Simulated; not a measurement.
# RhLiO2, PBE with spin-orbit coupling: a self-consistent calculation at fixed positions

Program: an electronic-structure code (development build), plane waves with its own PAW datasets. The cell matches entry 1008161 of the Crystallography Open Database, at 0.975 times its volume per atom.

## Input

Lengths are in Å, energies in eV and positions fractional. Keys for the starting density, mixing and convergence are left out.

```yaml
crystal:
  lattice:
    - [1.49722812, 0.86442614, 4.72635256]
    - [-1.49722812, 0.86442614, 4.72635256]
    - [0.0, -1.72885228, 4.72635256]
  atoms:
    - { symbol: Rh, position: [0.0, 0.0, 0.0], spin: 1, spin_axis: [0.0, -0.34353, 0.93914] }
    - { symbol: Li, position: [0.5, 0.5, 0.5] }
    - { symbol: O, position: [0.25, 0.25, 0.25] }
    - { symbol: O, position: [0.75, 0.75, 0.75] }
kpoints:
  mp_grid: { grid: [7, 7, 7], shift: [0.0, 0.0, 0.0] }
magnetization:
  noncollinear: true
  spin_orbit: true
scf:
  occupations: { method: fermi_dirac }
hamiltonian:
  pseudopotentials: { kind: paw_fr }
  xc: pbe
basis:
  ecutwfc: 420
```

## Result

- Free energy: -7744.0775 eV per cell, -1936.0194 eV per atom (its zero depends on the PAW datasets)
- Energy extrapolated to zero smearing: -7744.0771 eV per cell
- Valence electrons: 32
- k-points at the start of the run: 100
- Spin: spinor wavefunctions, with every site's spin moment under 0.01 μB

Electrons near each atom are the smooth valence density's integral over a sphere (radii in Å: Rh 1.40, Li 1.40, O 0.95). The spheres may overlap, only waves up to 11 Å⁻¹ are summed, and the values aren't ionic charges.

| Atom | Electrons |
|---|---|
| Rh 1 | 16.55 |
| Li 2 | 3.42 |
| O 3 | 5.66 |
| O 4 | 5.66 |

Long-wave Fourier components of the smooth valence density, as its integral over the cell times exp(-iG·r), in electrons:

| h k l | d, Å | Re | Im |
|---|---|---|---|
| 1 1 1 | 4.726 | 11.4 | 0.00 |
| 0 0 1 | 2.551 | 7.46 | 0.00 |
| 0 1 0 | 2.551 | 7.46 | 0.00 |
| 1 0 0 | 2.551 | 7.46 | 0.00 |
| 1 1 0 | 2.436 | 2.83 | 0.00 |
| 0 1 1 | 2.436 | 2.83 | 0.00 |
| 1 0 1 | 2.436 | 2.83 | 0.00 |
| 2 2 2 | 2.363 | 2.79 | 0.00 |
| 1 1 2 | 2.093 | 15.0 | 0.00 |
| 1 2 1 | 2.093 | 15.0 | 0.00 |
| 2 1 1 | 2.093 | 15.0 | 0.00 |
| 2 2 1 | 1.914 | 4.88 | 0.00 |
| 1 2 2 | 1.914 | 4.88 | 0.00 |
| 2 1 2 | 1.914 | 4.88 | 0.00 |

This state isn't known to be the ground state.
